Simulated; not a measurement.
# Ge2Au2Y2, a composed functional: a self-consistent calculation at fixed positions

Program: an electronic-structure code (development build), plane waves with its own PAW datasets. The cell matches entry 1510171 of the Crystallography Open Database, at 1.035 times its volume per atom.

## Input

Lengths are in Å, energies in eV and positions fractional. Keys for the starting density, mixing and convergence are left out.

```yaml
crystal:
  lattice:
    - [2.230616, 3.863538, 0.0]
    - [-2.230616, 3.863538, 0.0]
    - [0.0, 0.0, 7.393505]
  atoms:
    - { symbol: Ge, position: [0.3333, 0.3334, 0.825] }
    - { symbol: Ge, position: [0.6666, 0.6667, 0.325] }
    - { symbol: Au, position: [0.3333, 0.3334, 0.25] }
    - { symbol: Au, position: [0.6666, 0.6667, 0.75] }
    - { symbol: "Y", position: [0.0, 0.0, 0.0341] }
    - { symbol: "Y", position: [0.0, 0.0, 0.5341] }
kpoints:
  mp_grid: { grid: [5, 5, 3], shift: [0.0, 0.0, 0.0] }
magnetization:
  spin_polarized: false
scf:
  occupations: { method: fermi_dirac }
  lower_state_search: "off"
hamiltonian:
  pseudopotentials: { kind: paw }
  xc: { exchange: r2scan, correlation: pbe }
basis:
  ecutwfc: 500
```

## Result

- Free energy: -42651.9009 eV per cell, -7108.6502 eV per atom (its zero depends on the PAW datasets)
- Energy extrapolated to zero smearing: -42651.8849 eV per cell
- Valence electrons: 88
- k-points at the start of the run: 24
- Spin: not polarised

Electrons near each atom are the smooth valence density's integral over a sphere (radii in Å: Ge 1.40, Au 1.40, Y 1.40). The spheres may overlap, only waves up to 11 Å⁻¹ are summed, and the values aren't ionic charges.

| Atom | Electrons |
|---|---|
| Ge 1 | 13.09 |
| Ge 2 | 13.09 |
| Au 3 | 18.04 |
| Au 4 | 18.04 |
| Y 5 | 8.79 |
| Y 6 | 8.79 |

Long-wave Fourier components of the smooth valence density, as its integral over the cell times exp(-iG·r), in electrons:

| h k l | d, Å | Re | Im |
|---|---|---|---|
| 0 1 0 | 3.864 | -11.8 | 0.01 |
| 1 0 0 | 3.864 | -11.8 | -0.01 |
| 1 1 0 | 3.864 | -11.8 | 0.00 |
| 0 0 2 | 3.697 | -28.4 | 12.1 |
| 0 1 1 | 3.424 | -6.52 | -8.26 |
| 0 1 -1 | 3.424 | 6.52 | -8.26 |
| 1 0 1 | 3.424 | -6.52 | -8.26 |
| 1 0 -1 | 3.424 | 6.52 | -8.26 |
| 1 1 1 | 3.424 | 6.52 | 8.26 |
| 1 1 -1 | 3.424 | -6.52 | 8.26 |
| 0 1 2 | 2.671 | 23.9 | -11.1 |
| 0 1 -2 | 2.671 | 23.9 | 11.1 |
| 1 0 2 | 2.671 | 23.9 | -11.1 |
| 1 0 -2 | 2.671 | 23.9 | 11.1 |

This state isn't known to be the ground state.
